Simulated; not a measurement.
# Ge2Lu2Ag2, r2SCAN: a self-consistent calculation at fixed positions

Program: an electronic-structure code (development build), plane waves with its own PAW datasets. The cell is a known structure type with other elements put in, at an estimated volume. It was generated, and needn't be a real material.

## Input

Lengths are in Å, energies in eV and positions fractional. Keys for the starting density, mixing and convergence are left out.

```yaml
crystal:
  lattice:
    - [4.378209, 0.0, 0.0]
    - [-2.189105, 3.791644, 0.0]
    - [0.0, 0.0, 7.114952]
  atoms:
    - { symbol: Ge, position: [0.3333, 0.6667, 0.2886] }
    - { symbol: Ge, position: [0.6666, 0.3333, 0.7886] }
    - { symbol: Lu, position: [0.0, 0.0, 0.9941] }
    - { symbol: Lu, position: [0.0, 0.0, 0.4941] }
    - { symbol: Ag, position: [0.3333, 0.6667, 0.7] }
    - { symbol: Ag, position: [0.6666, 0.3333, 0.2] }
kpoints:
  mp_grid: { grid: [5, 5, 3], shift: [0.0, 0.0, 0.0] }
magnetization:
  spin_polarized: false
scf:
  occupations: { method: cold, width: 0.1188 }
  lower_state_search: "off"
hamiltonian:
  pseudopotentials: { kind: paw }
  xc: r2scan
basis:
  ecutwfc: 500
```

## Result

- Free energy: -53304.5783 eV per cell, -8884.0964 eV per atom (its zero depends on the PAW datasets)
- Energy extrapolated to zero smearing: -53304.5772 eV per cell
- Valence electrons: 116
- k-points at the start of the run: 24
- Spin: not polarised

Electrons near each atom are the smooth valence density's integral over a sphere (radii in Å: Ge 1.40, Lu 1.40, Ag 1.40). The spheres may overlap, only waves up to 11 Å⁻¹ are summed, and the values aren't ionic charges.

| Atom | Electrons |
|---|---|
| Ge 1 | 13.17 |
| Ge 2 | 13.17 |
| Lu 3 | 22.82 |
| Lu 4 | 22.82 |
| Ag 5 | 18.32 |
| Ag 6 | 18.32 |

Long-wave Fourier components of the smooth valence density, as the integral over the cell of the density times exp(-iG·r), in electrons:

| h k l | d, Å | Re | Im |
|---|---|---|---|
| 0 1 0 | 3.792 | 13.1 | 0.00 |
| 1 0 0 | 3.792 | 13.1 | -0.01 |
| 1 -1 0 | 3.792 | 13.1 | -0.01 |
| 0 0 2 | 3.558 | -4.21 | -3.82 |
| 0 1 1 | 3.346 | -5.03 | -11.6 |
| 0 1 -1 | 3.346 | 5.03 | -11.6 |
| 1 0 1 | 3.346 | 5.02 | 11.6 |
| 1 0 -1 | 3.346 | -5.03 | 11.6 |
| 1 -1 1 | 3.346 | -5.02 | -11.6 |
| 1 -1 -1 | 3.346 | 5.03 | -11.6 |
| 0 1 2 | 2.594 | 48.0 | 4.74 |
| 0 1 -2 | 2.594 | 48.0 | -4.74 |
| 1 0 2 | 2.594 | 48.0 | 4.75 |
| 1 0 -2 | 2.594 | 48.0 | -4.73 |

This state isn't known to be the ground state.
